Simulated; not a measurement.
# LaBi2O4I, a composed functional: a self-consistent calculation at fixed positions

Program: an electronic-structure code (development build), plane waves with its own PAW datasets. The cell is strained, with displaced atoms. It was generated, and needn't be a real material.

## Input

Lengths are in Å, energies in eV and positions fractional. Keys for the starting density, mixing and convergence are left out.

```yaml
crystal:
  lattice:
    - [3.99433, -0.037798, 0.21821]
    - [-0.037798, 4.034646, 0.016807]
    - [0.526627, 0.040561, 9.910879]
  atoms:
    - { symbol: La, position: [0.003666, 0.016363, 0.007998] }
    - { symbol: Bi, position: [0.490093, 0.489088, 0.731821] }
    - { symbol: Bi, position: [0.492599, 0.490913, 0.265813] }
    - { symbol: O, position: [0.503359, 0.994943, 0.851699] }
    - { symbol: O, position: [0.9963, 0.512534, 0.842303] }
    - { symbol: O, position: [0.504443, 0.999367, 0.150521] }
    - { symbol: O, position: [0.991532, 0.5095, 0.154279] }
    - { symbol: I, position: [0.008139, 0.001852, 0.498279] }
kpoints:
  mp_grid: { grid: [3, 3, 1], shift: [0, 0, 0] }
magnetization:
  spin_polarized: false
scf:
  occupations: { method: cold, width: 0.2145 }
hamiltonian:
  pseudopotentials: { kind: paw }
  xc: { exchange: pbe, correlation: pbe, exx: { coeff: 0.225 } }
basis:
  ecutwfc: 420
```

## Result

The hybrid ran on the mesh above. Its free energy and density were then corrected to a 5×5×2 mesh, by adding the change that a PBE run showed between the two meshes.

- Free energy: -40837.3870 eV per cell, -5104.6734 eV per atom (its zero depends on the PAW datasets)
- Valence electrons: 82
- k-points at the start of the run: 5
- Spin: not polarised

Electrons near each atom are the smooth valence density's integral over a sphere (radii in Å: La 1.40, Bi 1.40, O 0.95, I 1.40). The spheres may overlap, only waves up to 11 Å⁻¹ are summed, and the values aren't ionic charges.

| Atom | Electrons |
|---|---|
| La 1 | 8.20 |
| Bi 2 | 12.60 |
| Bi 3 | 12.61 |
| O 4 | 5.66 |
| O 5 | 5.67 |
| O 6 | 5.70 |
| O 7 | 5.71 |
| I 8 | 15.13 |

Long-wave Fourier components of the smooth valence density, as the integral over the cell of the density times exp(-iG·r), in electrons:

| h k l | d, Å | Re | Im |
|---|---|---|---|
| 0 0 1 | 9.867 | 4.27 | -0.63 |
| 0 0 2 | 4.934 | -8.64 | -0.75 |
| 0 1 0 | 4.034 | -1.33 | -1.10 |
| 1 0 0 | 3.977 | -1.36 | -1.19 |
| 1 0 1 | 3.834 | -4.39 | 0.69 |
| 0 1 1 | 3.747 | -4.06 | -0.29 |
| 0 1 -1 | 3.721 | -3.81 | 0.70 |
| 1 0 -1 | 3.558 | -4.82 | 1.21 |
| 0 0 3 | 3.289 | -19.5 | -1.05 |
| 1 0 2 | 3.273 | 31.5 | -0.06 |
| 0 1 2 | 3.138 | 31.2 | 0.29 |
| 0 1 -2 | 3.108 | 31.5 | -0.04 |
| 1 0 -2 | 2.945 | 27.9 | 0.06 |
| 1 -1 0 | 2.860 | 10.6 | -0.79 |

This state isn't known to be the ground state.
